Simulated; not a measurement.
# NbNaO3, r2SCAN: a self-consistent calculation at fixed positions

Program: an electronic-structure code (development build), plane waves with its own PAW datasets. The cell matches entry 1542168 of the Crystallography Open Database, at 1.036 times its volume per atom.

## Input

Lengths are in Å, energies in eV and positions fractional. Keys for the starting density, mixing and convergence are left out.

```yaml
crystal:
  lattice:
    - [3.98714525, 0.0, 0.0]
    - [0.0, 3.98714525, 0.0]
    - [0.0, 0.0, 3.98714525]
  atoms:
    - { symbol: Nb, position: [0.5, 0.5, 0.5] }
    - { symbol: Na, position: [0.0, 0.0, 0.0] }
    - { symbol: O, position: [0.5, 0.5, 0.0] }
    - { symbol: O, position: [0.0, 0.5, 0.5] }
    - { symbol: O, position: [0.5, 0.0, 0.5] }
kpoints:
  mp_grid: { grid: [5, 5, 5], shift: [0.0, 0.0, 0.0] }
magnetization:
  spin_polarized: false
scf:
  occupations: { method: fermi_dirac }
  lower_state_search: "off"
hamiltonian:
  pseudopotentials: { kind: paw }
  xc: r2scan
basis:
  ecutwfc: 500
```

## Result

- Free energy: -7763.6992 eV per cell, -1552.7398 eV per atom (its zero depends on the PAW datasets)
- Energy extrapolated to zero smearing: -7763.6992 eV per cell
- Valence electrons: 40
- k-points at the start of the run: 10
- Spin: not polarised

Electrons near each atom are the smooth valence density's integral over a sphere (radii in Å: Nb 1.40, Na 1.40, O 0.95). The spheres may overlap, only waves up to 11 Å⁻¹ are summed, and the values aren't ionic charges.

| Atom | Electrons |
|---|---|
| Nb 1 | 11.88 |
| Na 2 | 8.18 |
| O 3 | 5.78 |
| O 4 | 5.78 |
| O 5 | 5.78 |

Long-wave Fourier components of the smooth valence density, as its integral over the cell times exp(-iG·r), in electrons:

| h k l | d, Å | Re | Im |
|---|---|---|---|
| 0 0 1 | 3.987 | -6.27 | 0.00 |
| 0 1 0 | 3.987 | -6.27 | 0.00 |
| 1 0 0 | 3.987 | -6.27 | 0.00 |
| 0 1 1 | 2.819 | 8.23 | 0.00 |
| 0 1 -1 | 2.819 | 8.23 | 0.00 |
| 1 0 1 | 2.819 | 8.23 | 0.00 |
| 1 0 -1 | 2.819 | 8.23 | 0.00 |
| 1 1 0 | 2.819 | 8.23 | 0.00 |
| 1 -1 0 | 2.819 | 8.23 | 0.00 |
| 1 1 1 | 2.302 | 12.0 | 0.00 |
| 1 1 -1 | 2.302 | 12.0 | 0.00 |
| 1 -1 1 | 2.302 | 12.0 | 0.00 |
| 1 -1 -1 | 2.302 | 12.0 | 0.00 |
| 0 0 2 | 1.994 | 18.2 | 0.00 |

This state isn't known to be the ground state.
